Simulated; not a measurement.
# CaSnSi2F6, PBE with spin-orbit coupling: a self-consistent calculation at fixed positions

Program: an electronic-structure code (development build), plane waves with its own PAW datasets. The cell is a crystal's, with a point defect. It was generated, and needn't be a real material.

## Input

Lengths are in Å, energies in eV and positions fractional. Keys for the starting density, mixing and convergence are left out.

```yaml
crystal:
  lattice:
    - [5.570583, 0.033233, 0.260204]
    - [-2.756511, 4.824585, -0.176167]
    - [0.259848, -3.284504, 6.165233]
  atoms:
    - { symbol: Ca, position: [0.027527, 0.00742, 0.001452] }
    - { symbol: Sn, position: [0.505662, 0.983785, 0.499531] }
    - { symbol: Si, position: [0.263125, 0.499169, 0.75148] }
    - { symbol: Si, position: [0.737756, 0.516636, 0.287655] }
    - { symbol: F, position: [0.540117, 0.503166, 0.722243] }
    - { symbol: F, position: [0.275826, 0.761254, 0.735334] }
    - { symbol: F, position: [0.958137, 0.211619, 0.721308] }
    - { symbol: F, position: [0.490709, 0.566813, 0.289741] }
    - { symbol: F, position: [0.753038, 0.201402, 0.247558] }
    - { symbol: F, position: [0.022781, 0.813311, 0.245362] }
kpoints:
  mp_grid: { grid: [4, 4, 3], shift: [0.0, 0.0, 0.0] }
magnetization:
  noncollinear: true
  spin_orbit: true
scf:
  occupations: { method: fermi_dirac, width: 0.0153 }
hamiltonian:
  pseudopotentials: { kind: paw_fr }
  xc: pbe
basis:
  ecutwfc: 420
```

## Result

- Free energy: -13961.0696 eV per cell, -1396.1070 eV per atom (its zero depends on the PAW datasets)
- Energy extrapolated to zero smearing: -13961.0652 eV per cell
- Valence electrons: 74
- k-points at the start of the run: 26
- Spin: spinor wavefunctions, with every site's spin moment under 0.01 μB

Electrons near each atom are the smooth valence density's integral over a sphere (radii in Å: Ca 1.40, Sn 1.40, Si 1.40, F 0.96). The spheres may overlap, only waves up to 11 Å⁻¹ are summed, and the values aren't ionic charges.

| Atom | Electrons |
|---|---|
| Ca 1 | 8.32 |
| Sn 2 | 12.19 |
| Si 3 | 7.96 |
| Si 4 | 6.03 |
| F 5 | 6.86 |
| F 6 | 6.90 |
| F 7 | 6.81 |
| F 8 | 6.91 |
| F 9 | 6.78 |
| F 10 | 6.74 |

Long-wave Fourier components of the smooth valence density, as its integral over the cell times exp(-iG·r), in electrons:

| h k l | d, Å | Re | Im |
|---|---|---|---|
| 0 0 1 | 6.114 | -8.47 | -0.14 |
| 1 0 0 | 4.768 | -4.83 | 1.19 |
| 0 1 -1 | 4.703 | -2.90 | 1.62 |
| 1 -1 0 | 4.536 | -1.94 | 4.50 |
| 1 -1 1 | 4.410 | 4.76 | -4.87 |
| 0 1 0 | 4.246 | 7.65 | 3.52 |
| 1 0 -1 | 4.164 | 6.94 | -0.67 |
| 1 0 1 | 3.454 | 26.5 | -3.12 |
| 0 1 -2 | 3.362 | 23.3 | 0.36 |
| 1 -1 -1 | 3.174 | 20.5 | -1.66 |
| 0 0 2 | 3.057 | -18.8 | -2.19 |
| 1 -1 2 | 3.046 | -2.38 | -1.35 |
| 0 1 1 | 2.896 | 1.32 | -4.00 |
| 1 0 -2 | 2.830 | -2.24 | 0.67 |

A later search on this cell and these settings reached a state 6.1 meV per atom lower, so the state above isn't the ground state.
